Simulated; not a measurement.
# HoSi6, PBE: a self-consistent calculation at fixed positions

Program: an electronic-structure code (development build), plane waves with its own PAW datasets. The cell is a known structure type with other elements put in, at an estimated volume. It was generated, and needn't be a real material.

## Input

Lengths are in Å, energies in eV and positions fractional. Keys for the starting density, mixing and convergence are left out.

```yaml
crystal:
  lattice:
    - [5.002487, 0.0, 0.0]
    - [0.0, 5.002487, 0.0]
    - [0.0, 0.0, 5.002487]
  atoms:
    - { symbol: Ho, position: [0.0, 0.0, 0.0] }
    - { symbol: Si, position: [0.2043, 0.5, 0.5] }
    - { symbol: Si, position: [0.5, 0.2043, 0.5] }
    - { symbol: Si, position: [0.7957, 0.5, 0.5] }
    - { symbol: Si, position: [0.5, 0.7957, 0.5] }
    - { symbol: Si, position: [0.5, 0.5, 0.2043] }
    - { symbol: Si, position: [0.5, 0.5, 0.7957] }
kpoints:
  mp_grid: { grid: [4, 4, 4], shift: [0.0, 0.0, 0.0] }
magnetization:
  spin_polarized: false
scf:
  occupations: { method: fermi_dirac }
  lower_state_search: "off"
hamiltonian:
  pseudopotentials: { kind: paw }
  xc: pbe
basis:
  ecutwfc: 420
```

## Result

- Free energy: -15119.4361 eV per cell, -2159.9194 eV per atom (its zero depends on the PAW datasets)
- Energy extrapolated to zero smearing: -15119.0365 eV per cell
- Valence electrons: 45
- k-points at the start of the run: 10
- Spin: not polarised

Electrons near each atom are the smooth valence density's integral over a sphere (radii in Å: Ho 1.40, Si 1.40). The spheres may overlap, only waves up to 11 Å⁻¹ are summed, and the values aren't ionic charges.

| Atom | Electrons |
|---|---|
| Ho 1 | 18.82 |
| Si 2 | 4.80 |
| Si 3 | 4.80 |
| Si 4 | 4.80 |
| Si 5 | 4.80 |
| Si 6 | 4.80 |
| Si 7 | 4.80 |

Long-wave Fourier components of the smooth valence density, as its integral over the cell times exp(-iG·r), in electrons:

| h k l | d, Å | Re | Im |
|---|---|---|---|
| 0 0 1 | 5.003 | 8.46 | 0.00 |
| 0 1 0 | 5.003 | 8.46 | 0.00 |
| 1 0 0 | 5.003 | 8.46 | 0.00 |
| 0 1 1 | 3.537 | 16.5 | 0.00 |
| 0 1 -1 | 3.537 | 16.5 | 0.00 |
| 1 0 1 | 3.537 | 16.5 | 0.00 |
| 1 0 -1 | 3.537 | 16.5 | 0.00 |
| 1 1 0 | 3.537 | 16.5 | 0.00 |
| 1 -1 0 | 3.537 | 16.5 | 0.00 |
| 1 1 1 | 2.888 | 14.7 | 0.00 |
| 1 1 -1 | 2.888 | 14.7 | 0.00 |
| 1 -1 1 | 2.888 | 14.7 | 0.00 |
| 1 -1 -1 | 2.888 | 14.7 | 0.00 |
| 0 0 2 | 2.501 | 13.5 | 0.00 |

This state isn't known to be the ground state.
